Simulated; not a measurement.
# GeTiPt, LDA: a self-consistent calculation at fixed positions

Program: an electronic-structure code (development build), plane waves with its own PAW datasets. The cell is a known structure type with other elements put in, at an estimated volume. It was generated, and needn't be a real material.

## Input

Lengths are in Å, energies in eV and positions fractional. Keys for the starting density, mixing and convergence are left out.

```yaml
crystal:
  lattice:
    - [0.0, 2.946486, 2.946486]
    - [2.946486, 0.0, 2.946486]
    - [2.946486, 2.946486, 0.0]
  atoms:
    - { symbol: Ge, position: [0.5, 0.5, 0.5] }
    - { symbol: Ti, position: [0.0, 0.0, 0.0] }
    - { symbol: Pt, position: [0.25, 0.25, 0.25] }
kpoints:
  mp_grid: { grid: [5, 5, 5], shift: [0.0, 0.0, 0.0] }
magnetization:
  spin_polarized: false
scf:
  occupations: { method: fermi_dirac }
  lower_state_search: "off"
hamiltonian:
  pseudopotentials: { kind: paw }
  xc: lda
basis:
  ecutwfc: 420
```

## Result

- Free energy: -18913.7446 eV per cell, -6304.5815 eV per atom (its zero depends on the PAW datasets)
- Energy extrapolated to zero smearing: -18913.7440 eV per cell
- Valence electrons: 44
- k-points at the start of the run: 10
- Spin: not polarised

Electrons near each atom are the smooth valence density's integral over a sphere (radii in Å: Ge 1.40, Ti 1.40, Pt 1.40). The spheres may overlap, only waves up to 11 Å⁻¹ are summed, and the values aren't ionic charges.

| Atom | Electrons |
|---|---|
| Ge 1 | 13.23 |
| Ti 2 | 11.15 |
| Pt 3 | 17.50 |

Long-wave Fourier components of the smooth valence density, as the integral over the cell of the density times exp(-iG·r), in electrons:

| h k l | d, Å | Re | Im |
|---|---|---|---|
| 0 0 1 | 3.402 | -2.36 | -12.1 |
| 0 1 0 | 3.402 | -2.36 | -12.1 |
| 1 0 0 | 3.402 | -2.36 | -12.1 |
| 1 1 1 | 3.402 | -2.36 | 12.1 |
| 0 1 1 | 2.946 | 6.08 | 0.00 |
| 1 0 1 | 2.946 | 6.08 | 0.00 |
| 1 1 0 | 2.946 | 6.08 | 0.00 |
| 0 1 -1 | 2.083 | 19.3 | 0.00 |
| 1 0 -1 | 2.083 | 19.3 | 0.00 |
| 1 1 2 | 2.083 | 19.3 | 0.00 |
| 1 2 1 | 2.083 | 19.3 | 0.00 |
| 1 -1 0 | 2.083 | 19.3 | 0.00 |
| 2 1 1 | 2.083 | 19.3 | 0.00 |
| 1 1 -1 | 1.777 | -2.52 | -4.92 |

This state isn't known to be the ground state.
